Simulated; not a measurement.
# Rb2Y2Ag2Te6, PBEsol: a self-consistent calculation at fixed positions

Program: an electronic-structure code (development build), plane waves with its own PAW datasets. The cell is a known structure type with other elements put in, at an estimated volume. It was generated, and needn't be a real material.

## Input

Lengths are in Å, energies in eV and positions fractional. Keys for the starting density, mixing and convergence are left out.

```yaml
crystal:
  lattice:
    - [4.50336, 0.0, 0.0]
    - [2.25168, -7.471234, 0.0]
    - [0.0, 0.0, -11.40198]
  atoms:
    - { symbol: Rb, position: [0.75483, 0.49034, 0.75] }
    - { symbol: Rb, position: [0.24517, 0.50966, 0.25] }
    - { symbol: "Y", position: [0.0, 0.0, 0.0] }
    - { symbol: "Y", position: [0.0, 0.0, 0.5] }
    - { symbol: Ag, position: [0.46833, 0.06334, 0.75] }
    - { symbol: Ag, position: [0.53167, 0.93666, 0.25] }
    - { symbol: Te, position: [0.36053, 0.27894, 0.94967] }
    - { symbol: Te, position: [0.63947, 0.72106, 0.44967] }
    - { symbol: Te, position: [0.63947, 0.72106, 0.05033] }
    - { symbol: Te, position: [0.36053, 0.27894, 0.55033] }
    - { symbol: Te, position: [0.07954, 0.84092, 0.75] }
    - { symbol: Te, position: [0.92046, 0.15908, 0.25] }
kpoints:
  mp_grid: { grid: [4, 3, 2], shift: [0.0, 0.0, 0.5] }
magnetization:
  spin_polarized: false
scf:
  occupations: { method: fermi_dirac }
  lower_state_search: "off"
hamiltonian:
  pseudopotentials: { kind: paw }
  xc: pbesol
basis:
  ecutwfc: 420
```

## Result

- Free energy: -70488.3433 eV per cell, -5874.0286 eV per atom (its zero depends on the PAW datasets)
- Energy extrapolated to zero smearing: -70488.2187 eV per cell
- Valence electrons: 174
- k-points at the start of the run: 7
- Spin: not polarised

Electrons near each atom are the smooth valence density's integral over a sphere (radii in Å: Rb 1.40, Y 1.40, Ag 1.40, Te 1.40). The spheres may overlap, only waves up to 11 Å⁻¹ are summed, and the values aren't ionic charges.

| Atom | Electrons |
|---|---|
| Rb 1 | 7.48 |
| Rb 2 | 7.48 |
| Y 3 | 8.76 |
| Y 4 | 8.76 |
| Ag 5 | 18.07 |
| Ag 6 | 18.07 |
| Te 7 | 14.13 |
| Te 8 | 14.13 |
| Te 9 | 14.13 |
| Te 10 | 14.13 |
| Te 11 | 14.17 |
| Te 12 | 14.17 |

Long-wave Fourier components of the smooth valence density, as its integral over the cell times exp(-iG·r), in electrons:

| h k l | d, Å | Re | Im |
|---|---|---|---|
| 0 1 0 | 7.471 | 41.1 | 0.00 |
| 0 1 1 | 6.249 | 7.79 | 0.00 |
| 0 1 -1 | 6.249 | -7.79 | 0.00 |
| 0 0 2 | 5.701 | -13.7 | 0.00 |
| 0 1 2 | 4.532 | -22.3 | 0.00 |
| 0 1 -2 | 4.532 | -22.3 | 0.00 |
| 1 0 0 | 4.312 | -25.2 | 0.00 |
| 1 1 0 | 4.312 | -25.2 | 0.00 |
| 1 0 1 | 4.033 | 17.0 | 0.00 |
| 1 0 -1 | 4.033 | -17.0 | 0.00 |
| 1 1 1 | 4.033 | -17.0 | 0.00 |
| 1 1 -1 | 4.033 | 17.0 | 0.00 |
| 0 2 0 | 3.736 | -7.32 | 0.00 |
| 0 2 1 | 3.550 | -5.49 | 0.00 |

This state isn't known to be the ground state.
